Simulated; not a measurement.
# SmPd3, PBE: a self-consistent calculation at fixed positions

Program: an electronic-structure code (development build), plane waves with its own PAW datasets. The cell is disordered. It was generated, and needn't be a real material.

## Input

Lengths are in Å, energies in eV and positions fractional. Keys for the starting density, mixing and convergence are left out.

```yaml
crystal:
  lattice:
    - [3.685118, 0.410517, -1.148494]
    - [-0.531238, 4.825113, -0.540382]
    - [-0.221235, 0.359515, 3.961867]
  atoms:
    - { symbol: Sm, position: [0.944935, 0.502924, 0.58766] }
    - { symbol: Pd, position: [0.344843, 0.266964, 0.200951] }
    - { symbol: Pd, position: [0.554023, 0.006335, 0.76399] }
    - { symbol: Pd, position: [0.172263, 0.819545, 0.170369] }
kpoints:
  mp_grid: { grid: [5, 4, 5], shift: [0.5, 0.0, 0.5] }
magnetization:
  spin_polarized: false
scf:
  occupations: { method: fermi_dirac }
  lower_state_search: "off"
hamiltonian:
  pseudopotentials: { kind: paw }
  xc: pbe
basis:
  ecutwfc: 420
```

## Result

- Free energy: -29158.4309 eV per cell, -7289.6077 eV per atom (its zero depends on the PAW datasets)
- Energy extrapolated to zero smearing: -29158.0345 eV per cell
- Valence electrons: 70
- k-points at the start of the run: 51
- Spin: not polarised

Electrons near each atom are the smooth valence density's integral over a sphere (radii in Å: Sm 1.40, Pd 1.40). The spheres may overlap, only waves up to 11 Å⁻¹ are summed, and the values aren't ionic charges.

| Atom | Electrons |
|---|---|
| Sm 1 | 13.99 |
| Pd 2 | 17.83 |
| Pd 3 | 17.56 |
| Pd 4 | 17.72 |

Long-wave Fourier components of the smooth valence density, as its integral over the cell times exp(-iG·r), in electrons:

| h k l | d, Å | Re | Im |
|---|---|---|---|
| 0 1 0 | 4.881 | 7.66 | -1.69 |
| 0 0 1 | 3.751 | 2.83 | -5.79 |
| 1 0 0 | 3.652 | -4.11 | -14.8 |
| 1 0 -1 | 3.214 | 17.1 | -5.10 |
| 0 1 -1 | 2.979 | 11.7 | -2.58 |
| 0 1 1 | 2.969 | 8.88 | 5.34 |
| 1 1 0 | 2.969 | -16.1 | 9.64 |
| 1 -1 0 | 2.882 | -15.4 | -13.9 |
| 1 1 -1 | 2.722 | 3.61 | 20.2 |
| 1 -1 -1 | 2.648 | 18.5 | 14.0 |
| 0 2 0 | 2.441 | 0.84 | 8.39 |
| 1 0 1 | 2.263 | -22.9 | -11.6 |
| 1 1 1 | 2.067 | 8.78 | -7.61 |
| 1 2 0 | 2.059 | 6.53 | 17.2 |

This state isn't known to be the ground state.
